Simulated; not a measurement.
# Y2O4Cu2, r2SCAN +U: a self-consistent calculation at fixed positions

Program: an electronic-structure code (development build), plane waves with its own PAW datasets. The cell matches entry 1531596 of the Crystallography Open Database, at 1.019 times its volume per atom.

## Input

Lengths are in Å, energies in eV and positions fractional. Keys for the starting density, mixing and convergence are left out.

```yaml
crystal:
  lattice:
    - [3.56120985, 0.0, 0.0]
    - [-1.78060493, 3.08409408, 0.0]
    - [0.0, 0.0, 11.47553507]
  atoms:
    - { symbol: "Y", position: [0.0, 0.0, 0.0] }
    - { symbol: "Y", position: [0.0, 0.0, 0.5] }
    - { symbol: O, position: [0.3333, 0.6667, 0.0905] }
    - { symbol: O, position: [0.6666, 0.3333, 0.5905] }
    - { symbol: O, position: [0.3333, 0.6667, 0.4095] }
    - { symbol: O, position: [0.6667, 0.3334, 0.9095] }
    - { symbol: Cu, position: [0.3333, 0.6667, 0.25] }
    - { symbol: Cu, position: [0.6666, 0.3333, 0.75] }
kpoints:
  mp_grid: { grid: [6, 6, 2], shift: [0.0, 0.0, 0.0] }
magnetization:
  spin_polarized: true
scf:
  occupations: { method: fermi_dirac }
hamiltonian:
  pseudopotentials: { kind: paw }
  xc: r2scan
  hubbard:
    projectors: all-electron-ortho-atomic
    sites: [{ species: Cu, l: d, u_eff: 3.18 }]
basis:
  ecutwfc: 500
```

## Result

- Free energy: -23265.6910 eV per cell, -2908.2114 eV per atom (its zero depends on the PAW datasets)
- Energy extrapolated to zero smearing: -23265.6910 eV per cell
- Valence electrons: 84
- k-points at the start of the run: 40
- Spin: collinear, with every site's spin moment under 0.01 μB

Electrons near each atom are the smooth valence density's integral over a sphere (radii in Å: Y 1.40, O 0.95, Cu 1.40). The spheres may overlap, only waves up to 11 Å⁻¹ are summed, and the values aren't ionic charges.

| Atom | Electrons |
|---|---|
| Y 1 | 8.94 |
| Y 2 | 8.94 |
| O 3 | 5.76 |
| O 4 | 5.76 |
| O 5 | 5.76 |
| O 6 | 5.76 |
| Cu 7 | 19.00 |
| Cu 8 | 19.00 |

Long-wave Fourier components of the smooth valence density, as its integral over the cell times exp(-iG·r), in electrons:

| h k l | d, Å | Re | Im |
|---|---|---|---|
| 0 0 2 | 5.738 | -8.39 | 0.00 |
| 1 -1 0 | 3.084 | -13.3 | -0.01 |
| 1 0 0 | 3.084 | -13.3 | -0.01 |
| 0 1 0 | 3.084 | -13.3 | 0.00 |
| 1 -1 1 | 2.978 | 33.6 | 0.01 |
| 1 -1 -1 | 2.978 | -33.6 | -0.01 |
| 1 0 1 | 2.978 | -33.6 | -0.01 |
| 1 0 -1 | 2.978 | 33.6 | 0.01 |
| 0 1 1 | 2.978 | 33.6 | 0.00 |
| 0 1 -1 | 2.978 | -33.6 | 0.00 |
| 0 0 4 | 2.869 | 27.4 | 0.00 |
| 1 -1 2 | 2.716 | 19.7 | 0.00 |
| 1 -1 -2 | 2.716 | 19.7 | 0.00 |
| 1 0 2 | 2.716 | 19.7 | 0.01 |

This state isn't known to be the ground state.
